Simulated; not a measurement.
# Os2B4, HSE06: a self-consistent calculation at fixed positions

Program: an electronic-structure code (development build), plane waves with its own PAW datasets. The cell matches entry 1510803 of the Crystallography Open Database, at 0.972 times its volume per atom.

## Input

Lengths are in Å, energies in eV and positions fractional. Keys for the starting density, mixing and convergence are left out.

```yaml
crystal:
  lattice:
    - [4.639572, 0.0, 0.0]
    - [0.0, 2.844759, 0.0]
    - [0.0, 0.0, 4.05715]
  atoms:
    - { symbol: Os, position: [0.25, 0.25, 0.1535] }
    - { symbol: Os, position: [0.75, 0.75, 0.8465] }
    - { symbol: B, position: [0.058, 0.25, 0.632] }
    - { symbol: B, position: [0.442, 0.25, 0.632] }
    - { symbol: B, position: [0.558, 0.75, 0.368] }
    - { symbol: B, position: [0.942, 0.75, 0.368] }
kpoints:
  mp_grid: { grid: [3, 4, 3], shift: [0, 0, 0] }
magnetization:
  spin_polarized: false
scf:
  occupations: { method: fermi_dirac }
hamiltonian:
  pseudopotentials: { kind: paw }
  xc: hse06
basis:
  ecutwfc: 420
```

## Result

The hybrid ran on the mesh above. Its free energy and density were then corrected to a 4×6×5 mesh, by adding the change that a PBE run showed between the two meshes.

- Free energy: -23397.4402 eV per cell, -3899.5734 eV per atom (its zero depends on the PAW datasets)
- Valence electrons: 44
- k-points at the start of the run: 12
- Spin: not polarised

Electrons near each atom are the smooth valence density's integral over a sphere (radii in Å: Os 1.40, B 1.15). The spheres may overlap, only waves up to 11 Å⁻¹ are summed, and the values aren't ionic charges.

| Atom | Electrons |
|---|---|
| Os 1 | 15.51 |
| Os 2 | 15.51 |
| B 3 | 3.50 |
| B 4 | 3.50 |
| B 5 | 3.50 |
| B 6 | 3.50 |

Long-wave Fourier components of the smooth valence density, as its integral over the cell times exp(-iG·r), in electrons:

| h k l | d, Å | Re | Im |
|---|---|---|---|
| 0 0 1 | 4.057 | 7.84 | 0.00 |
| 1 0 1 | 3.054 | -13.7 | 0.00 |
| 1 0 -1 | 3.054 | 13.7 | 0.00 |
| 1 1 0 | 2.425 | -15.3 | 0.00 |
| 1 -1 0 | 2.425 | 15.3 | 0.00 |
| 0 1 1 | 2.329 | -8.44 | 0.00 |
| 0 1 -1 | 2.329 | 8.44 | 0.00 |
| 2 0 0 | 2.320 | -10.6 | 0.00 |
| 1 1 1 | 2.082 | -5.53 | 0.00 |
| 1 1 -1 | 2.082 | -5.53 | 0.00 |
| 1 -1 1 | 2.082 | 5.53 | 0.00 |
| 1 -1 -1 | 2.082 | 5.53 | 0.00 |
| 0 0 2 | 2.029 | -4.11 | 0.00 |
| 2 0 1 | 2.014 | -6.85 | 0.00 |

This state isn't known to be the ground state.
